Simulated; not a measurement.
# VNd, PBE: a self-consistent calculation at fixed positions

Program: an electronic-structure code (development build), plane waves with its own PAW datasets. The cell is a known structure type with other elements put in, at an estimated volume. It was generated, and needn't be a real material.

## Input

Lengths are in Å, energies in eV and positions fractional. Keys for the starting density, mixing and convergence are left out.

```yaml
crystal:
  lattice:
    - [3.58533131, 0.0, 0.0]
    - [0.0, 3.58533131, 0.0]
    - [0.0, 0.0, 3.58533131]
  atoms:
    - { symbol: V, position: [0.5, 0.5, 0.5] }
    - { symbol: Nd, position: [0.0, 0.0, 0.0] }
kpoints:
  mp_grid: { grid: [5, 5, 5], shift: [0.5, 0.5, 0.5] }
magnetization:
  spin_polarized: true
scf:
  occupations: { method: fermi_dirac }
hamiltonian:
  pseudopotentials: { kind: paw }
  xc: pbe
basis:
  ecutwfc: 420
```

## Result

- Free energy: -10242.3626 eV per cell, -5121.1813 eV per atom (its zero depends on the PAW datasets)
- Energy extrapolated to zero smearing: -10242.2768 eV per cell
- Valence electrons: 27
- k-points at the start of the run: 63 (the crystal's symmetry wasn't imposed)
- Spin: collinear
- Total spin moment of the cell: about 5.9 μB

Electrons near each atom are the smooth valence density's integral over a sphere (radii in Å: V 1.40, Nd 1.40). The spheres may overlap, only waves up to 11 Å⁻¹ are summed, and the values aren't ionic charges. The spin moments are the program's own, from other spheres that don't overlap.

| Atom | Electrons | Spin moment, μB |
|---|---|---|
| V 1 | 11.92 | 2.10 |
| Nd 2 | 11.70 | 3.29 |

Long-wave Fourier components of the smooth valence density, as its integral over the cell times exp(-iG·r), in electrons:

| h k l | d, Å | Re | Im |
|---|---|---|---|
| 0 0 1 | 3.585 | -1.35 | 0.00 |
| 0 1 0 | 3.585 | -1.35 | 0.00 |
| 1 0 0 | 3.585 | -1.35 | 0.00 |
| 0 1 1 | 2.535 | 12.4 | 0.00 |
| 0 1 -1 | 2.535 | 12.4 | 0.00 |
| 1 0 1 | 2.535 | 12.4 | 0.00 |
| 1 0 -1 | 2.535 | 12.4 | 0.00 |
| 1 1 0 | 2.535 | 12.4 | 0.00 |
| 1 -1 0 | 2.535 | 12.4 | 0.00 |
| 1 1 1 | 2.070 | -2.44 | 0.00 |
| 1 1 -1 | 2.070 | -2.44 | 0.00 |
| 1 -1 1 | 2.070 | -2.44 | 0.00 |
| 1 -1 -1 | 2.070 | -2.44 | 0.00 |
| 0 0 2 | 1.793 | 7.34 | 0.00 |

This state isn't known to be the ground state. An open f shell has many self-consistent states, and a run often ends in a higher one.
